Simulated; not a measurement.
# O6Sr4Ti2, r2SCAN +U: a self-consistent calculation at fixed positions

Program: an electronic-structure code (development build), plane waves with its own PAW datasets. The cell is a known structure type with other elements put in, at an estimated volume. It was generated, and needn't be a real material.

## Input

Lengths are in Å, energies in eV and positions fractional. Keys for the starting density, mixing and convergence are left out.

```yaml
crystal:
  lattice:
    - [0.0, -3.980339, 3.560847]
    - [0.0, 3.980339, 3.560847]
    - [6.462778, 1.990169, -1.780424]
  atoms:
    - { symbol: O, position: [0.0, 0.0, 0.0] }
    - { symbol: O, position: [0.5, 0.5, 0.0] }
    - { symbol: Sr, position: [0.1021, 0.25, 0.7042] }
    - { symbol: Sr, position: [0.6021, 0.75, 0.7042] }
    - { symbol: Sr, position: [0.3979, 0.25, 0.2958] }
    - { symbol: Sr, position: [0.8979, 0.75, 0.2958] }
    - { symbol: Ti, position: [0.25, 0.75, 0.0], spin: 1.0 }
    - { symbol: Ti, position: [0.75, 0.25, 0.0], spin: 1.0 }
    - { symbol: O, position: [0.4047, 0.75, 0.3094] }
    - { symbol: O, position: [0.9047, 0.25, 0.3094] }
    - { symbol: O, position: [0.0953, 0.75, 0.6906] }
    - { symbol: O, position: [0.5953, 0.25, 0.6906] }
kpoints:
  mp_grid: { grid: [4, 4, 3], shift: [0.0, 0.5, 0.5] }
magnetization:
  spin_polarized: true
scf:
  occupations: { method: methfessel_paxton, width: 0.0615 }
hamiltonian:
  pseudopotentials: { kind: paw }
  xc: r2scan
  hubbard:
    projectors: all-electron-ortho-atomic
    sites: [{ species: Ti, l: d, u_eff: 2.35 }]
basis:
  ecutwfc: 500
```

## Result

- Free energy: -22656.5560 eV per cell, -1888.0463 eV per atom (its zero depends on the PAW datasets)
- Energy extrapolated to zero smearing: -22656.5560 eV per cell
- Valence electrons: 100
- k-points at the start of the run: 24 (the crystal's symmetry wasn't imposed)
- Spin: collinear
- Total spin moment of the cell: about 0.0 μB

Electrons near each atom are the smooth valence density's integral over a sphere (radii in Å: O 0.95, Sr 1.40, Ti 1.40). The spheres may overlap, only waves up to 11 Å⁻¹ are summed, and the values aren't ionic charges. The spin moments are the program's own, from other spheres that don't overlap.

| Atom | Electrons | Spin moment, μB |
|---|---|---|
| O 1 | 5.79 | 0.00 |
| O 2 | 5.79 | 0.00 |
| Sr 3 | 8.12 | 0.00 |
| Sr 4 | 8.12 | 0.00 |
| Sr 5 | 8.12 | 0.00 |
| Sr 6 | 8.12 | 0.00 |
| Ti 7 | 11.44 | 0.04 |
| Ti 8 | 11.44 | 0.04 |
| O 9 | 5.71 | 0.00 |
| O 10 | 5.71 | 0.00 |
| O 11 | 5.71 | 0.00 |
| O 12 | 5.71 | 0.00 |

Long-wave Fourier components of the smooth valence density, as its integral over the cell times exp(-iG·r), in electrons:

| h k l | d, Å | Re | Im |
|---|---|---|---|
| 0 0 1 | 6.463 | 15.0 | 0.00 |
| 1 -1 0 | 3.804 | -4.33 | 0.00 |
| 1 -1 -1 | 3.804 | -4.33 | 0.00 |
| 1 1 -1 | 3.433 | 23.7 | 0.00 |
| 1 1 0 | 3.433 | 23.7 | 0.00 |
| 0 0 2 | 3.231 | -6.10 | 0.00 |
| 1 -1 1 | 2.924 | -4.70 | 0.00 |
| 1 -1 -2 | 2.924 | -4.70 | 0.00 |
| 1 1 -2 | 2.745 | 20.7 | 0.00 |
| 1 1 1 | 2.745 | 20.7 | 0.00 |
| 2 0 -1 | 2.654 | -37.2 | 0.00 |
| 0 2 0 | 2.654 | -37.2 | 0.00 |
| 0 2 -1 | 2.455 | 5.70 | 0.00 |
| 2 0 -2 | 2.455 | 5.66 | 0.00 |

This state isn't known to be the ground state.
